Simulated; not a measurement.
# Mn2Sb2S4Br2, PBE +U: a self-consistent calculation at fixed positions

Program: an electronic-structure code (development build), plane waves with its own PAW datasets. The cell is strained, with displaced atoms. It was generated, and needn't be a real material.

## Input

Lengths are in Å, energies in eV and positions fractional. Keys for the starting density, mixing and convergence are left out.

```yaml
crystal:
  lattice:
    - [-0.005145, 3.874007, 0.029293]
    - [6.378313, -1.945466, -0.043558]
    - [0.21211, -0.073122, -9.590159]
  atoms:
    - { symbol: Mn, position: [0.012736, 0.001552, 0.479983] }
    - { symbol: Sb, position: [0.29085, 0.601363, 0.803302] }
    - { symbol: Sb, position: [0.701298, 0.424228, 0.196206] }
    - { symbol: S, position: [0.943265, 0.830426, 0.759796] }
    - { symbol: S, position: [0.054632, 0.178837, 0.252718] }
    - { symbol: Br, position: [0.351743, 0.708906, 0.408739] }
    - { symbol: Br, position: [0.601322, 0.265784, 0.550247] }
    - { symbol: S, position: [0.4044, 0.699337, 0.081236] }
    - { symbol: S, position: [0.622646, 0.265494, 0.949143] }
    - { symbol: Mn, position: [0.965651, 0.986682, 0.989629] }
kpoints:
  mp_grid: { grid: [5, 3, 2], shift: [0.5, 0.5, 0.5] }
magnetization:
  spin_polarized: true
scf:
  occupations: { method: fermi_dirac }
hamiltonian:
  pseudopotentials: { kind: paw }
  xc: pbe
  hubbard:
    projectors: all-electron-ortho-atomic
    sites:
      - { species: Mn, l: d, u_eff: 6.63 }
      - { species: S, l: p, u_eff: 0.0 }
    v: [{ species: [Mn, S], l: [d, p], v: 1.18, r_cut: 2.92 }]
basis:
  ecutwfc: 420
```

## Result

- Free energy: -29943.0311 eV per cell, -2994.3031 eV per atom (its zero depends on the PAW datasets)
- Energy extrapolated to zero smearing: -29943.0305 eV per cell
- Valence electrons: 98
- k-points at the start of the run: 15
- Spin: collinear
- Total spin moment of the cell: about 0.0 μB

Electrons near each atom are the smooth valence density's integral over a sphere (radii in Å: Mn 1.40, Sb 1.40, S 1.32, Br 1.40). The spheres may overlap, only waves up to 11 Å⁻¹ are summed, and the values aren't ionic charges. The spin moments are the program's own, from other spheres that don't overlap.

| Atom | Electrons | Spin moment, μB |
|---|---|---|
| Mn 1 | 13.79 | -4.42 |
| Sb 2 | 12.96 | 0.01 |
| Sb 3 | 12.98 | 0.00 |
| S 4 | 5.48 | 0.00 |
| S 5 | 5.44 | 0.00 |
| Br 6 | 6.08 | -0.01 |
| Br 7 | 6.12 | -0.01 |
| S 8 | 5.28 | 0.00 |
| S 9 | 5.28 | 0.00 |
| Mn 10 | 13.80 | 4.41 |

Long-wave Fourier components of the smooth valence density, as its integral over the cell times exp(-iG·r), in electrons:

| h k l | d, Å | Re | Im |
|---|---|---|---|
| 0 0 1 | 9.588 | 8.14 | -3.37 |
| 0 1 0 | 6.373 | 5.50 | 2.09 |
| 0 1 1 | 5.374 | -19.0 | 3.75 |
| 0 1 -1 | 5.244 | 5.56 | 0.71 |
| 0 0 2 | 4.794 | 9.60 | 5.89 |
| 0 1 2 | 3.881 | 23.4 | 2.38 |
| 0 1 -2 | 3.783 | 39.3 | -8.09 |
| 1 -1 0 | 3.709 | 14.7 | 0.62 |
| 1 0 0 | 3.704 | 12.5 | 1.07 |
| 1 -1 -1 | 3.485 | 7.95 | 4.69 |
| 1 0 -1 | 3.463 | -13.1 | 3.78 |
| 1 0 1 | 3.447 | 9.62 | 4.81 |
| 1 -1 1 | 3.433 | -9.23 | 0.85 |
| 0 0 3 | 3.196 | -15.0 | -2.95 |

This state isn't known to be the ground state.
